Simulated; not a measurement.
# PdCoO2, PBE: a self-consistent calculation at fixed positions

Program: an electronic-structure code (development build), plane waves with its own PAW datasets. The cell is strained, with displaced atoms. It was generated, and needn't be a real material.

## Input

Lengths are in Å, energies in eV and positions fractional. Keys for the starting density, mixing and convergence are left out.

```yaml
crystal:
  lattice:
    - [1.399235, 2.439391, 0.007659]
    - [-1.41265, 2.447136, 0.010461]
    - [-0.001398, -1.606926, 5.903994]
  atoms:
    - { symbol: Pd, position: [0.014, 0.942573, 0.024337], spin: 1, spin_axis: [1.0, 0.0, 0.0] }
    - { symbol: Co, position: [0.517687, 0.501913, 0.511235], spin: 3, spin_axis: [1.0, 0.0, 0.0] }
    - { symbol: O, position: [0.142244, 0.05455, 0.348813] }
    - { symbol: O, position: [0.884317, 0.920266, 0.673327] }
kpoints:
  mp_grid: { grid: [7, 7, 3], shift: [0.5, 0.0, 0.0] }
magnetization:
  noncollinear: true
  spin_orbit: false
  spin_spiral: { q: [0.0, 0.0, 0.0] }
scf:
  occupations: { method: gaussian, width: 0.0178 }
hamiltonian:
  pseudopotentials: { kind: paw }
  xc: pbe
basis:
  ecutwfc: 420
```

## Result

- Free energy: -13231.9098 eV per cell, -3307.9775 eV per atom (its zero depends on the PAW datasets)
- Energy extrapolated to zero smearing: -13231.9098 eV per cell
- Valence electrons: 47
- k-points at the start of the run: 74
- Spin: spinor wavefunctions, with every site's spin moment under 0.01 μB

Electrons near each atom are the smooth valence density's integral over a sphere (radii in Å: Pd 1.40, Co 1.39, O 0.95). The spheres may overlap, only waves up to 11 Å⁻¹ are summed, and the values aren't ionic charges.

| Atom | Electrons |
|---|---|
| Pd 1 | 17.48 |
| Co 2 | 18.28 |
| O 3 | 5.81 |
| O 4 | 5.73 |

Long-wave Fourier components of the smooth valence density, as its integral over the cell times exp(-iG·r), in electrons:

| h k l | d, Å | Re | Im |
|---|---|---|---|
| 0 0 1 | 5.910 | -5.50 | -0.92 |
| 0 0 2 | 2.955 | 19.4 | -4.69 |
| 0 1 0 | 2.422 | 4.53 | 4.00 |
| 1 1 -1 | 2.418 | 2.20 | 4.77 |
| 1 0 0 | 2.409 | 3.44 | -0.03 |
| 1 1 0 | 2.360 | 22.0 | 1.11 |
| 0 1 -1 | 2.352 | 17.9 | 4.99 |
| 1 0 -1 | 2.344 | 21.7 | 0.13 |
| 0 1 1 | 2.144 | 12.7 | 0.77 |
| 1 0 1 | 2.134 | 11.5 | -2.79 |
| 1 1 -2 | 2.133 | 10.5 | 3.75 |
| 1 1 1 | 2.019 | -7.90 | 3.19 |
| 0 1 -2 | 2.007 | -8.20 | 2.38 |
| 1 0 -2 | 2.003 | -8.07 | 1.00 |

This state isn't known to be the ground state.
